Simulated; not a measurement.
# Se8Sr4Ge2, revPBE: a self-consistent calculation at fixed positions

Program: an electronic-structure code (development build), plane waves with its own PAW datasets. The cell is a slab in vacuum. It was generated, and needn't be a real material.

## Input

Lengths are in Å, energies in eV and positions fractional. Keys for the starting density, mixing and convergence are left out.

```yaml
crystal:
  lattice:
    - [10.274291, 0.0, 0.0]
    - [0.078874, 6.461751, 0.0]
    - [0.0, 0.0, 22.6329046]
  atoms:
    - { symbol: Se, position: [0.458814, 0.020327, 0.4640672] }
    - { symbol: Se, position: [0.565307, 0.271728, 0.6244406] }
    - { symbol: Se, position: [0.082185, 0.020958, 0.45838297] }
    - { symbol: Se, position: [0.95818, 0.259726, 0.61867642] }
    - { symbol: Sr, position: [0.780177, 0.172537, 0.51881582] }
    - { symbol: Sr, position: [0.268287, 0.624743, 0.40756369] }
    - { symbol: Se, position: [0.778559, 0.681032, 0.49287988] }
    - { symbol: Se, position: [0.289101, 0.449875, 0.52506798] }
    - { symbol: Ge, position: [0.738312, 0.738806, 0.37917139] }
    - { symbol: Ge, position: [0.24799, 0.129727, 0.50619776] }
    - { symbol: Se, position: [0.731574, 0.054357, 0.3755594] }
    - { symbol: Se, position: [0.295595, 0.897779, 0.61933255] }
    - { symbol: Sr, position: [0.040218, 0.746768, 0.57443323] }
    - { symbol: Sr, position: [0.536536, 0.676847, 0.58071919] }
kpoints:
  mp_grid: { grid: [2, 3, 1], shift: [0.0, 0.0, 0.0] }
magnetization:
  spin_polarized: false
scf:
  occupations: { method: fermi_dirac }
  lower_state_search: "off"
hamiltonian:
  pseudopotentials: { kind: paw }
  xc: revpbe
efield:
  axis: 3
  dipole_correction: true
basis:
  ecutwfc: 420
```

## Result

- Free energy: -66591.1508 eV per cell, -4756.5108 eV per atom (its zero depends on the PAW datasets)
- Energy extrapolated to zero smearing: -66591.0301 eV per cell
- Valence electrons: 196
- k-points at the start of the run: 4
- Spin: not polarised

Electrons near each atom are the smooth valence density's integral over a sphere (radii in Å: Se 1.40, Sr 1.40, Ge 1.40). The spheres may overlap, only waves up to 11 Å⁻¹ are summed, and the values aren't ionic charges.

| Atom | Electrons |
|---|---|
| Se 1 | 14.92 |
| Se 2 | 14.81 |
| Se 3 | 15.19 |
| Se 4 | 14.80 |
| Sr 5 | 7.99 |
| Sr 6 | 7.93 |
| Se 7 | 15.03 |
| Se 8 | 15.24 |
| Ge 9 | 13.08 |
| Ge 10 | 13.32 |
| Se 11 | 15.27 |
| Se 12 | 14.85 |
| Sr 13 | 7.97 |
| Sr 14 | 8.03 |

Long-wave Fourier components of the smooth valence density, as its integral over the cell times exp(-iG·r), in electrons:

| h k l | d, Å | Re | Im |
|---|---|---|---|
| 0 0 1 | 22.633 | -167 | 11.8 |
| 0 0 2 | 11.316 | 97.4 | -16.5 |
| 1 0 0 | 10.274 | -8.17 | -0.53 |
| 1 0 1 | 9.355 | 23.9 | 4.52 |
| 1 0 -1 | 9.355 | -12.4 | 7.03 |
| 1 0 2 | 7.606 | -24.7 | -16.0 |
| 1 0 -2 | 7.606 | 24.5 | -18.9 |
| 0 0 3 | 7.544 | -23.8 | 11.3 |
| 0 1 0 | 6.462 | 34.1 | -3.65 |
| 0 1 1 | 6.213 | -11.3 | -7.93 |
| 0 1 -1 | 6.213 | -45.4 | 12.3 |
| 1 0 3 | 6.081 | 10.7 | 25.9 |
| 1 0 -3 | 6.081 | -20.6 | 27.0 |
| 0 0 4 | 5.658 | -18.9 | 0.87 |

This state isn't known to be the ground state.
